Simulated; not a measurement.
# HoZn5, a composed functional: a self-consistent calculation at fixed positions

Program: an electronic-structure code (development build), plane waves with its own PAW datasets. The cell is a known structure type with other elements put in, then strained and with its atoms displaced. It was generated, and needn't be a real material.

## Input

Lengths are in Å, energies in eV and positions fractional. Keys for the starting density, mixing and convergence are left out.

```yaml
crystal:
  lattice:
    - [5.274375, 0.034701, -0.048579]
    - [-2.607135, 4.63946, 0.054025]
    - [-0.038291, 0.027063, 4.286589]
  atoms:
    - { symbol: Ho, position: [0.001202, 0.976887, 0.000464] }
    - { symbol: Zn, position: [0.368313, 0.673521, 0.000325] }
    - { symbol: Zn, position: [0.656232, 0.363223, 0.011656] }
    - { symbol: Zn, position: [0.485024, 0.998423, 0.523283] }
    - { symbol: Zn, position: [0.453029, 0.452893, 0.468265] }
    - { symbol: Zn, position: [0.999657, 0.503881, 0.498193] }
kpoints:
  mp_grid: { grid: [4, 4, 4], shift: [0.0, 0.0, 0.0] }
magnetization:
  spin_polarized: false
scf:
  occupations: { method: cold, width: 0.0436 }
  lower_state_search: "off"
hamiltonian:
  pseudopotentials: { kind: paw }
  xc: { exchange: { rpw86: 0.26, b88: 0.74 }, correlation: lda }
basis:
  ecutwfc: 420
```

## Result

- Free energy: -28269.4811 eV per cell, -4711.5802 eV per atom (its zero depends on the PAW datasets)
- Energy extrapolated to zero smearing: -28269.4765 eV per cell
- Valence electrons: 81
- k-points at the start of the run: 36
- Spin: not polarised

Electrons near each atom are the smooth valence density's integral over a sphere (radii in Å: Ho 1.40, Zn 1.40). The spheres may overlap, only waves up to 11 Å⁻¹ are summed, and the values aren't ionic charges.

| Atom | Electrons |
|---|---|
| Ho 1 | 18.95 |
| Zn 2 | 11.44 |
| Zn 3 | 11.43 |
| Zn 4 | 11.38 |
| Zn 5 | 11.50 |
| Zn 6 | 11.37 |

Long-wave Fourier components of the smooth valence density, as its integral over the cell times exp(-iG·r), in electrons:

| h k l | d, Å | Re | Im |
|---|---|---|---|
| 0 1 0 | 4.656 | -4.24 | 1.18 |
| 1 0 0 | 4.615 | -5.21 | -3.06 |
| 1 -1 0 | 4.563 | 0.47 | -3.97 |
| 0 0 1 | 4.286 | 6.81 | -1.43 |
| 0 1 1 | 3.174 | 11.5 | 8.87 |
| 1 -1 -1 | 3.159 | 17.9 | 1.41 |
| 1 0 -1 | 3.156 | 11.2 | 3.40 |
| 0 1 -1 | 3.133 | 13.4 | 1.99 |
| 1 0 1 | 3.126 | 11.4 | 4.61 |
| 1 -1 1 | 3.090 | 16.6 | -4.09 |
| 1 1 0 | 2.691 | 18.7 | 2.44 |
| 1 -2 0 | 2.660 | 19.3 | 0.80 |
| 2 -1 0 | 2.637 | 19.2 | -3.68 |
| 0 2 0 | 2.328 | 25.8 | 8.19 |

This state isn't known to be the ground state.
